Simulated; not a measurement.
# NdCu3B2, r2SCAN: a self-consistent calculation at fixed positions

Program: an electronic-structure code (development build), plane waves with its own PAW datasets. The cell is a known structure type with other elements put in, at an estimated volume. It was generated, and needn't be a real material.

## Input

Lengths are in Å, energies in eV and positions fractional. Keys for the starting density, mixing and convergence are left out.

```yaml
crystal:
  lattice:
    - [5.52210086, 0.0, 0.0]
    - [-2.76105043, 4.78228283, 0.0]
    - [0.0, 0.0, 3.15025185]
  atoms:
    - { symbol: Nd, position: [0.0, 0.0, 0.0] }
    - { symbol: Cu, position: [0.5, 0.0, 0.5] }
    - { symbol: Cu, position: [0.5, 0.5, 0.5] }
    - { symbol: Cu, position: [0.0, 0.5, 0.5] }
    - { symbol: B, position: [0.33333, 0.66667, 0.0] }
    - { symbol: B, position: [0.66667, 0.33333, 0.0] }
kpoints:
  mp_grid: { grid: [4, 4, 6], shift: [0.0, 0.0, 0.0] }
magnetization:
  spin_polarized: true
scf:
  occupations: { method: fermi_dirac }
hamiltonian:
  pseudopotentials: { kind: paw }
  xc: r2scan
basis:
  ecutwfc: 500
```

## Result

- Free energy: -27551.2198 eV per cell, -4591.8700 eV per atom (its zero depends on the PAW datasets)
- Energy extrapolated to zero smearing: -27551.1539 eV per cell
- Valence electrons: 77
- k-points at the start of the run: 52 (the crystal's symmetry wasn't imposed)
- Spin: collinear
- Total spin moment of the cell: about 3.8 μB

Electrons near each atom are the smooth valence density's integral over a sphere (radii in Å: Nd 1.40, Cu 1.40, B 1.15). The spheres may overlap, only waves up to 11 Å⁻¹ are summed, and the values aren't ionic charges. The spin moments are the program's own, from other spheres that don't overlap.

| Atom | Electrons | Spin moment, μB |
|---|---|---|
| Nd 1 | 11.64 | 3.40 |
| Cu 2 | 18.77 | 0.02 |
| Cu 3 | 18.77 | 0.02 |
| Cu 4 | 18.77 | 0.02 |
| B 5 | 2.64 | 0.00 |
| B 6 | 2.64 | 0.00 |

Long-wave Fourier components of the smooth valence density, as its integral over the cell times exp(-iG·r), in electrons:

| h k l | d, Å | Re | Im |
|---|---|---|---|
| 0 1 0 | 4.782 | -9.14 | 0.00 |
| 1 0 0 | 4.782 | -9.14 | 0.00 |
| 1 -1 0 | 4.782 | -9.14 | 0.00 |
| 0 0 1 | 3.150 | -34.8 | 0.00 |
| 1 1 0 | 2.761 | -5.94 | 0.00 |
| 1 -2 0 | 2.761 | -5.94 | 0.00 |
| 2 -1 0 | 2.761 | -5.93 | 0.00 |
| 0 1 1 | 2.631 | 18.0 | 0.00 |
| 0 1 -1 | 2.631 | 18.0 | 0.00 |
| 1 0 1 | 2.631 | 18.0 | 0.00 |
| 1 0 -1 | 2.631 | 18.0 | 0.00 |
| 1 -1 1 | 2.631 | 18.0 | 0.00 |
| 1 -1 -1 | 2.631 | 18.0 | 0.00 |
| 0 2 0 | 2.391 | 42.4 | 0.00 |

This state isn't known to be the ground state. An open f shell has many self-consistent states, and a run often ends in a higher one.
